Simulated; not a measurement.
# Ga2H2Sr, PBE: a self-consistent calculation at fixed positions

Program: an electronic-structure code (development build), plane waves with its own PAW datasets. The cell matches entry 4123997 of the Crystallography Open Database, at 1.021 times its volume per atom.

## Input

Lengths are in Å, energies in eV and positions fractional. Keys for the starting density, mixing and convergence are left out.

```yaml
crystal:
  lattice:
    - [2.211654, 3.830694, 0.0]
    - [-2.211654, 3.830694, 0.0]
    - [0.0, 0.0, 4.731204]
  atoms:
    - { symbol: Ga, position: [0.3333, 0.3334, 0.4656] }
    - { symbol: Ga, position: [0.6667, 0.6666, 0.5344] }
    - { symbol: H, position: [0.3333, 0.3334, 0.1067] }
    - { symbol: H, position: [0.6667, 0.6666, 0.8933] }
    - { symbol: Sr, position: [0.0, 0.0, 0.0] }
kpoints:
  mp_grid: { grid: [5, 5, 4], shift: [0.0, 0.0, 0.0] }
magnetization:
  spin_polarized: false
scf:
  occupations: { method: fermi_dirac }
  lower_state_search: "off"
hamiltonian:
  pseudopotentials: { kind: paw }
  xc: pbe
basis:
  ecutwfc: 420
```

## Result

- Free energy: -11144.0409 eV per cell, -2228.8082 eV per atom (its zero depends on the PAW datasets)
- Energy extrapolated to zero smearing: -11144.0341 eV per cell
- Valence electrons: 38
- k-points at the start of the run: 33
- Spin: not polarised

Electrons near each atom are the smooth valence density's integral over a sphere (radii in Å: Ga 1.40, H 0.66, Sr 1.40). The spheres may overlap, only waves up to 11 Å⁻¹ are summed, and the values aren't ionic charges.

| Atom | Electrons |
|---|---|
| Ga 1 | 12.22 |
| Ga 2 | 12.22 |
| H 3 | 0.66 |
| H 4 | 0.66 |
| Sr 5 | 8.01 |

Long-wave Fourier components of the smooth valence density, as its integral over the cell times exp(-iG·r), in electrons:

| h k l | d, Å | Re | Im |
|---|---|---|---|
| 0 0 1 | 4.731 | -13.3 | 0.00 |
| 0 1 0 | 3.831 | -5.18 | 0.00 |
| 1 1 0 | 3.831 | -5.17 | 0.00 |
| 1 0 0 | 3.831 | -5.17 | 0.00 |
| 0 1 1 | 2.977 | 8.72 | 0.00 |
| 0 1 -1 | 2.977 | 17.0 | 0.00 |
| 1 1 1 | 2.977 | 17.0 | 0.00 |
| 1 1 -1 | 2.977 | 8.71 | 0.00 |
| 1 0 1 | 2.977 | 8.71 | 0.00 |
| 1 0 -1 | 2.977 | 17.0 | 0.00 |
| 0 0 2 | 2.366 | 17.9 | 0.00 |
| 1 2 0 | 2.212 | 18.8 | 0.00 |
| 1 -1 0 | 2.212 | 18.8 | 0.00 |
| 2 1 0 | 2.212 | 18.8 | 0.00 |

This state isn't known to be the ground state.
